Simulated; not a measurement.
# CaPb2Ge2, BLYP with spin-orbit coupling: a self-consistent calculation at fixed positions

Program: an electronic-structure code (development build), plane waves with its own PAW datasets. The cell is a known structure type with other elements put in, at an estimated volume. It was generated, and needn't be a real material.

## Input

Lengths are in Å, energies in eV and positions fractional. Keys for the starting density, mixing and convergence are left out.

```yaml
crystal:
  lattice:
    - [4.579622, 0.0, 0.0]
    - [-2.289811, 3.966074, 0.0]
    - [0.0, 0.0, 7.870536]
  atoms:
    - { symbol: Ca, position: [0.0, 0.0, 0.0] }
    - { symbol: Pb, position: [0.3333, 0.6667, 0.6293] }
    - { symbol: Pb, position: [0.6667, 0.3333, 0.3707] }
    - { symbol: Ge, position: [0.3333, 0.6667, 0.26217] }
    - { symbol: Ge, position: [0.6667, 0.3333, 0.73783] }
kpoints:
  mp_grid: { grid: [5, 5, 3], shift: [0.0, 0.0, 0.0] }
magnetization:
  noncollinear: true
  spin_orbit: true
scf:
  occupations: { method: cold, width: 0.0393 }
hamiltonian:
  pseudopotentials: { kind: paw_fr }
  xc: blyp
basis:
  ecutwfc: 420
```

## Result

- Free energy: -34380.9443 eV per cell, -6876.1889 eV per atom (its zero depends on the PAW datasets)
- Energy extrapolated to zero smearing: -34380.9440 eV per cell
- Valence electrons: 66
- k-points at the start of the run: 24
- Spin: spinor wavefunctions, with every site's spin moment under 0.01 μB

Electrons near each atom are the smooth valence density's integral over a sphere (radii in Å: Ca 1.40, Pb 1.40, Ge 1.40). The spheres may overlap, only waves up to 11 Å⁻¹ are summed, and the values aren't ionic charges.

| Atom | Electrons |
|---|---|
| Ca 1 | 8.27 |
| Pb 2 | 12.20 |
| Pb 3 | 12.20 |
| Ge 4 | 12.91 |
| Ge 5 | 12.91 |

Long-wave Fourier components of the smooth valence density, as its integral over the cell times exp(-iG·r), in electrons:

| h k l | d, Å | Re | Im |
|---|---|---|---|
| 0 0 1 | 7.870 | -10.4 | 0.00 |
| 0 1 0 | 3.966 | -13.9 | 0.00 |
| 1 0 0 | 3.966 | -13.9 | 0.00 |
| 1 -1 0 | 3.966 | -14.0 | 0.00 |
| 0 0 2 | 3.935 | -16.3 | 0.00 |
| 1 0 1 | 3.542 | 5.79 | 0.00 |
| 1 0 -1 | 3.542 | 20.4 | 0.00 |
| 0 1 1 | 3.542 | 20.4 | 0.00 |
| 0 1 -1 | 3.542 | 5.79 | 0.00 |
| 1 -1 1 | 3.542 | 20.4 | 0.00 |
| 1 -1 -1 | 3.542 | 5.80 | 0.00 |
| 0 1 2 | 2.793 | 24.4 | 0.00 |
| 0 1 -2 | 2.793 | 5.16 | 0.00 |
| 1 0 2 | 2.793 | 5.16 | 0.00 |

This state isn't known to be the ground state.
